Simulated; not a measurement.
# K3N4C4S4, r2SCAN: a self-consistent calculation at fixed positions

Program: an electronic-structure code (development build), plane waves with its own PAW datasets. The cell is a crystal's, with a point defect. It was generated, and needn't be a real material.

## Input

Lengths are in Å, energies in eV and positions fractional. Keys for the starting density, mixing and convergence are left out.

```yaml
crystal:
  lattice:
    - [6.703349, -0.174064, -0.005196]
    - [-0.198109, 7.530634, -0.131239]
    - [-0.005176, -0.114877, 6.704763]
  atoms:
    - { symbol: K, position: [0.210547, 0.001229, 0.755154] }
    - { symbol: K, position: [0.784842, 0.505002, 0.246643] }
    - { symbol: K, position: [0.215395, 0.503176, 0.746887] }
    - { symbol: "N", position: [0.077551, 0.252466, 0.402164] }
    - { symbol: "N", position: [0.909774, 0.248939, 0.906202] }
    - { symbol: "N", position: [0.081244, 0.745003, 0.098475] }
    - { symbol: "N", position: [0.91879, 0.747956, 0.597077] }
    - { symbol: C, position: [0.208145, 0.245746, 0.284444] }
    - { symbol: C, position: [0.799207, 0.242504, 0.778249] }
    - { symbol: C, position: [0.201186, 0.747148, 0.221438] }
    - { symbol: C, position: [0.795391, 0.754684, 0.716658] }
    - { symbol: S, position: [0.384083, 0.253773, 0.089179] }
    - { symbol: S, position: [0.618504, 0.254935, 0.59792] }
    - { symbol: S, position: [0.381888, 0.752327, 0.405683] }
    - { symbol: S, position: [0.611353, 0.745956, 0.910139] }
kpoints:
  mp_grid: { grid: [3, 3, 3], shift: [0.5, 0.5, 0.0] }
magnetization:
  spin_polarized: false
scf:
  occupations: { method: fermi_dirac }
  lower_state_search: "off"
hamiltonian:
  pseudopotentials: { kind: paw }
  xc: r2scan
total_charge: -2
basis:
  ecutwfc: 500
```

## Result

- Free energy: -10792.2311 eV per cell, -719.4821 eV per atom (its zero depends on the PAW datasets)
- Energy extrapolated to zero smearing: -10792.1337 eV per cell
- Valence electrons: 89
- k-points at the start of the run: 14
- Spin: not polarised

Electrons near each atom are the smooth valence density's integral over a sphere (radii in Å: K 1.40, N 1.02, C 1.06, S 1.32). The spheres may overlap, only waves up to 11 Å⁻¹ are summed, and the values aren't ionic charges.

| Atom | Electrons |
|---|---|
| K 1 | 7.85 |
| K 2 | 7.85 |
| K 3 | 7.86 |
| N 4 | 5.31 |
| N 5 | 5.45 |
| N 6 | 5.40 |
| N 7 | 5.39 |
| C 8 | 4.69 |
| C 9 | 4.93 |
| C 10 | 4.84 |
| C 11 | 4.76 |
| S 12 | 5.52 |
| S 13 | 5.57 |
| S 14 | 5.56 |
| S 15 | 5.47 |

Long-wave Fourier components of the smooth valence density, as its integral over the cell times exp(-iG·r), in electrons:

| h k l | d, Å | Re | Im |
|---|---|---|---|
| 0 1 0 | 7.520 | -8.16 | 0.31 |
| 0 0 1 | 6.702 | 0.31 | 7.59 |
| 1 0 0 | 6.696 | 10.1 | -7.19 |
| 1 -1 0 | 5.136 | -1.48 | -6.70 |
| 0 1 -1 | 5.091 | -0.31 | -7.25 |
| 0 1 1 | 4.919 | 0.44 | 6.89 |
| 1 1 0 | 4.876 | -0.90 | -6.33 |
| 1 0 -1 | 4.744 | 2.64 | -1.21 |
| 1 0 1 | 4.730 | -3.46 | 1.54 |
| 1 -1 1 | 4.119 | -6.02 | 1.12 |
| 1 -1 -1 | 4.035 | 6.27 | -1.67 |
| 1 1 -1 | 3.990 | 6.44 | -2.38 |
| 1 1 1 | 3.897 | -5.77 | 1.91 |
| 0 2 0 | 3.760 | -22.9 | -1.04 |

This state isn't known to be the ground state.
